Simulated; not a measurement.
# Be5AuBr, a composed functional: a self-consistent calculation at fixed positions

Program: an electronic-structure code (development build), plane waves with its own PAW datasets. The cell is a crystal's, with a point defect. It was generated, and needn't be a real material.

## Input

Lengths are in Å, energies in eV and positions fractional. Keys for the starting density, mixing and convergence are left out.

```yaml
crystal:
  lattice:
    - [0.037662, 3.526176, 3.503855]
    - [3.654729, -0.041509, 3.583027]
    - [3.643111, 3.593729, -0.029891]
  atoms:
    - { symbol: Be, position: [0.63804, 0.630268, 0.597578] }
    - { symbol: Be, position: [0.09684, 0.637167, 0.639115] }
    - { symbol: Be, position: [0.607642, 0.635224, 0.134422] }
    - { symbol: Be, position: [0.637289, 0.111718, 0.629782] }
    - { symbol: Au, position: [0.01876, 0.986761, 0.988492] }
    - { symbol: Be, position: [0.251736, 0.235421, 0.265973] }
    - { symbol: Br, position: [0.017593, 0.377611, 0.009668] }
kpoints:
  mp_grid: { grid: [5, 4, 4], shift: [0.5, 0.5, 0.5] }
magnetization:
  spin_polarized: false
scf:
  occupations: { method: gaussian, width: 0.0311 }
  lower_state_search: "off"
hamiltonian:
  pseudopotentials: { kind: paw }
  xc:
    exchange: { pbe: { weight: 1.0, kappa: 1.296, mu: 0.1839 } }
    correlation: pbesol
basis:
  ecutwfc: 420
```

## Result

- Free energy: -16341.1043 eV per cell, -2334.4435 eV per atom (its zero depends on the PAW datasets)
- Energy extrapolated to zero smearing: -16341.1036 eV per cell
- Valence electrons: 36
- k-points at the start of the run: 40
- Spin: not polarised

Electrons near each atom are the smooth valence density's integral over a sphere (radii in Å: Be 1.31, Au 1.40, Br 1.40). The spheres may overlap, only waves up to 11 Å⁻¹ are summed, and the values aren't ionic charges.

| Atom | Electrons |
|---|---|
| Be 1 | 1.54 |
| Be 2 | 2.78 |
| Be 3 | 2.44 |
| Be 4 | 1.54 |
| Au 5 | 18.22 |
| Be 6 | 2.10 |
| Br 7 | 7.70 |

Long-wave Fourier components of the smooth valence density, as its integral over the cell times exp(-iG·r), in electrons:

| h k l | d, Å | Re | Im |
|---|---|---|---|
| 0 1 0 | 4.196 | 10.2 | -1.01 |
| 0 0 1 | 4.178 | 17.2 | 1.17 |
| 1 1 1 | 4.130 | 9.51 | -2.24 |
| 1 0 0 | 4.073 | 17.2 | -1.54 |
| 0 1 1 | 3.630 | 9.76 | -0.29 |
| 1 0 1 | 3.579 | 16.0 | -0.98 |
| 1 1 0 | 3.557 | 9.53 | -2.69 |
| 0 1 -1 | 2.563 | 8.99 | -1.45 |
| 1 1 2 | 2.558 | 8.53 | -0.09 |
| 1 2 1 | 2.558 | 11.0 | 3.11 |
| 1 -1 0 | 2.539 | 8.75 | -0.47 |
| 1 0 -1 | 2.523 | 11.8 | -2.23 |
| 2 1 1 | 2.485 | 8.21 | -1.78 |
| 0 2 1 | 2.192 | 8.21 | 3.25 |

This state isn't known to be the ground state.
